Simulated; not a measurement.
# As2Li2O6, r2SCAN: a self-consistent calculation at fixed positions

Program: an electronic-structure code (development build), plane waves with its own PAW datasets. The cell matches entry 1529820 of the Crystallography Open Database, at 1.037 times its volume per atom.

## Input

Lengths are in Å, energies in eV and positions fractional. Keys for the starting density, mixing and convergence are left out.

```yaml
crystal:
  lattice:
    - [2.433349, 4.214683, 0.0]
    - [-2.433349, 4.214683, 0.0]
    - [0.0, -2.809789, 4.794496]
  atoms:
    - { symbol: As, position: [0.3386, 0.3386, 0.0158] }
    - { symbol: As, position: [0.6614, 0.6614, 0.9842] }
    - { symbol: Li, position: [0.139, 0.139, 0.417] }
    - { symbol: Li, position: [0.861, 0.861, 0.583] }
    - { symbol: O, position: [0.2987, 0.5477, 0.7821] }
    - { symbol: O, position: [0.9357, 0.2987, 0.7821] }
    - { symbol: O, position: [0.5477, 0.9357, 0.7821] }
    - { symbol: O, position: [0.7013, 0.4523, 0.2179] }
    - { symbol: O, position: [0.0643, 0.7013, 0.2179] }
    - { symbol: O, position: [0.4523, 0.0643, 0.2179] }
kpoints:
  mp_grid: { grid: [5, 5, 4], shift: [0.5, 0.5, 0.0] }
magnetization:
  spin_polarized: false
scf:
  occupations: { method: gaussian, width: 0.0696 }
  lower_state_search: "off"
hamiltonian:
  pseudopotentials: { kind: paw }
  xc: r2scan
basis:
  ecutwfc: 500
```

## Result

- Free energy: -13552.4169 eV per cell, -1355.2417 eV per atom (its zero depends on the PAW datasets)
- Energy extrapolated to zero smearing: -13552.4169 eV per cell
- Valence electrons: 72
- k-points at the start of the run: 51
- Spin: not polarised

Electrons near each atom are the smooth valence density's integral over a sphere (radii in Å: As 1.40, Li 1.40, O 0.95). The spheres may overlap, only waves up to 11 Å⁻¹ are summed, and the values aren't ionic charges.

| Atom | Electrons |
|---|---|
| As 1 | 15.99 |
| As 2 | 15.99 |
| Li 3 | 3.06 |
| Li 4 | 3.06 |
| O 5 | 5.81 |
| O 6 | 5.81 |
| O 7 | 5.81 |
| O 8 | 5.81 |
| O 9 | 5.81 |
| O 10 | 5.81 |

Long-wave Fourier components of the smooth valence density, as the integral over the cell of the density times exp(-iG·r), in electrons:

| h k l | d, Å | Re | Im |
|---|---|---|---|
| 0 0 1 | 4.795 | 26.8 | 0.00 |
| 0 1 0 | 4.045 | -12.7 | 0.00 |
| 1 0 0 | 4.045 | -12.7 | 0.00 |
| 1 1 -1 | 4.045 | -12.7 | 0.00 |
| 0 1 -1 | 3.636 | -13.5 | 0.00 |
| 1 0 -1 | 3.636 | -13.5 | 0.00 |
| 1 1 0 | 3.636 | -13.5 | 0.00 |
| 0 1 1 | 2.736 | -12.9 | 0.00 |
| 1 0 1 | 2.736 | -12.9 | 0.00 |
| 1 1 -2 | 2.736 | -12.9 | 0.00 |
| 1 -1 0 | 2.433 | 9.45 | 0.00 |
| 1 2 -1 | 2.433 | 9.45 | 0.00 |
| 2 1 -1 | 2.433 | 9.45 | 0.00 |
| 0 0 2 | 2.397 | -2.56 | 0.00 |

This state isn't known to be the ground state.
